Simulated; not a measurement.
# Pd4As8, PBE: a self-consistent calculation at fixed positions

Program: an electronic-structure code (development build), plane waves with its own PAW datasets. The cell is disordered. It was generated, and needn't be a real material.

## Input

Lengths are in Å, energies in eV and positions fractional. Keys for the starting density, mixing and convergence are left out.

```yaml
crystal:
  lattice:
    - [6.056758, -1.548685, -0.962366]
    - [1.173048, 6.216772, 1.139971]
    - [0.165647, 0.442149, 5.80655]
  atoms:
    - { symbol: Pd, position: [0.846097, 0.146998, 0.697187] }
    - { symbol: Pd, position: [0.83506, 0.91238, 0.183305] }
    - { symbol: Pd, position: [0.217701, 0.589653, 0.584445] }
    - { symbol: Pd, position: [0.425734, 0.684141, 0.167834] }
    - { symbol: As, position: [0.115973, 0.332228, 0.007351] }
    - { symbol: As, position: [0.680235, 0.732435, 0.60615] }
    - { symbol: As, position: [0.538012, 0.117445, 0.326205] }
    - { symbol: As, position: [0.861984, 0.441984, 0.266904] }
    - { symbol: As, position: [0.440103, 0.049485, 0.811765] }
    - { symbol: As, position: [0.032281, 0.73796, 0.899566] }
    - { symbol: As, position: [0.155522, 0.096014, 0.441272] }
    - { symbol: As, position: [0.542426, 0.411223, 0.926944] }
kpoints:
  mp_grid: { grid: [3, 3, 3], shift: [0.0, 0.5, 0.0] }
magnetization:
  spin_polarized: false
scf:
  occupations: { method: fermi_dirac }
  lower_state_search: "off"
hamiltonian:
  pseudopotentials: { kind: paw }
  xc: pbe
basis:
  ecutwfc: 420
```

## Result

- Free energy: -66738.1785 eV per cell, -5561.5149 eV per atom (its zero depends on the PAW datasets)
- Energy extrapolated to zero smearing: -66738.0768 eV per cell
- Valence electrons: 192
- k-points at the start of the run: 14
- Spin: not polarised

Electrons near each atom are the smooth valence density's integral over a sphere (radii in Å: Pd 1.40, As 1.40). The spheres may overlap, only waves up to 11 Å⁻¹ are summed, and the values aren't ionic charges.

| Atom | Electrons |
|---|---|
| Pd 1 | 17.23 |
| Pd 2 | 17.20 |
| Pd 3 | 17.11 |
| Pd 4 | 17.15 |
| As 5 | 14.00 |
| As 6 | 13.90 |
| As 7 | 14.00 |
| As 8 | 13.91 |
| As 9 | 13.90 |
| As 10 | 13.99 |
| As 11 | 14.00 |
| As 12 | 14.08 |

Long-wave Fourier components of the smooth valence density, as the integral over the cell of the density times exp(-iG·r), in electrons:

| h k l | d, Å | Re | Im |
|---|---|---|---|
| 1 0 0 | 6.251 | 1.43 | 5.48 |
| 0 1 0 | 6.206 | 4.04 | 1.44 |
| 0 0 1 | 5.588 | 5.89 | -1.45 |
| 0 1 1 | 4.779 | -10.3 | 0.54 |
| 1 -1 0 | 4.530 | -3.01 | 17.2 |
| 1 0 -1 | 4.452 | -9.20 | -1.95 |
| 1 1 0 | 4.288 | -1.06 | 10.4 |
| 1 -1 -1 | 4.103 | 1.14 | -3.07 |
| 1 0 1 | 3.929 | 4.11 | 1.50 |
| 0 1 -1 | 3.722 | -14.4 | -0.57 |
| 1 1 1 | 3.550 | -8.63 | 15.3 |
| 1 1 -1 | 3.271 | 14.8 | 4.64 |
| 1 -1 1 | 3.130 | 7.44 | -9.93 |
| 2 0 0 | 3.125 | 9.95 | 2.22 |

This state isn't known to be the ground state.
